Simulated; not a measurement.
# Ag2F6Rb2, PBE: a self-consistent calculation at fixed positions

Program: an electronic-structure code (development build), plane waves with its own PAW datasets. The cell matches entry 1509323 of the Crystallography Open Database, at 1.002 times its volume per atom.

## Input

Lengths are in Å, energies in eV and positions fractional. Keys for the starting density, mixing and convergence are left out.

```yaml
crystal:
  lattice:
    - [-3.169858, 3.169858, 4.223141]
    - [3.169858, -3.169858, 4.223141]
    - [3.169858, 3.169858, -4.223141]
  atoms:
    - { symbol: Ag, position: [0.5, 0.0, 0.5] }
    - { symbol: Ag, position: [0.0, 0.5, 0.5] }
    - { symbol: F, position: [0.75, 0.25, 0.5] }
    - { symbol: F, position: [0.25, 0.75, 0.5] }
    - { symbol: Rb, position: [0.25, 0.25, 0.0] }
    - { symbol: Rb, position: [0.75, 0.75, 0.0] }
    - { symbol: F, position: [0.73, 0.23, 0.96] }
    - { symbol: F, position: [0.23, 0.27, 0.5] }
    - { symbol: F, position: [0.27, 0.77, 0.04] }
    - { symbol: F, position: [0.77, 0.73, 0.5] }
kpoints:
  mp_grid: { grid: [4, 4, 4], shift: [0.0, 0.0, 0.0] }
magnetization:
  spin_polarized: false
scf:
  occupations: { method: fermi_dirac, width: 0.0393 }
  lower_state_search: "off"
hamiltonian:
  pseudopotentials: { kind: paw }
  xc: pbe
basis:
  ecutwfc: 420
```

## Result

- Free energy: -26567.8807 eV per cell, -2656.7881 eV per atom (its zero depends on the PAW datasets)
- Energy extrapolated to zero smearing: -26567.8738 eV per cell
- Valence electrons: 98
- k-points at the start of the run: 13
- Spin: not polarised

Electrons near each atom are the smooth valence density's integral over a sphere (radii in Å: Ag 1.40, F 0.96, Rb 1.40). The spheres may overlap, only waves up to 11 Å⁻¹ are summed, and the values aren't ionic charges.

| Atom | Electrons |
|---|---|
| Ag 1 | 18.08 |
| Ag 2 | 18.08 |
| F 3 | 6.68 |
| F 4 | 6.68 |
| Rb 5 | 7.45 |
| Rb 6 | 7.45 |
| F 7 | 6.67 |
| F 8 | 6.67 |
| F 9 | 6.67 |
| F 10 | 6.67 |

Long-wave Fourier components of the smooth valence density, as its integral over the cell times exp(-iG·r), in electrons:

| h k l | d, Å | Re | Im |
|---|---|---|---|
| 0 0 1 | 4.483 | -31.7 | 0.00 |
| 1 -1 0 | 4.483 | -31.7 | 0.00 |
| 1 1 -1 | 4.223 | 31.1 | 0.00 |
| 1 -1 1 | 3.170 | 24.3 | 0.00 |
| 1 -1 -1 | 3.170 | 24.3 | 0.00 |
| 0 2 -1 | 3.074 | -23.3 | 0.00 |
| 1 1 0 | 3.074 | -23.3 | 0.00 |
| 1 1 -2 | 3.074 | -23.3 | 0.00 |
| 2 0 -1 | 3.074 | -23.3 | 0.00 |
| 0 1 1 | 2.688 | 5.01 | 0.00 |
| 0 1 -2 | 2.688 | -5.01 | 0.00 |
| 1 0 1 | 2.688 | -5.01 | 0.00 |
| 1 0 -2 | 2.688 | 5.01 | 0.00 |
| 1 -2 0 | 2.688 | -5.01 | 0.00 |

This state isn't known to be the ground state.
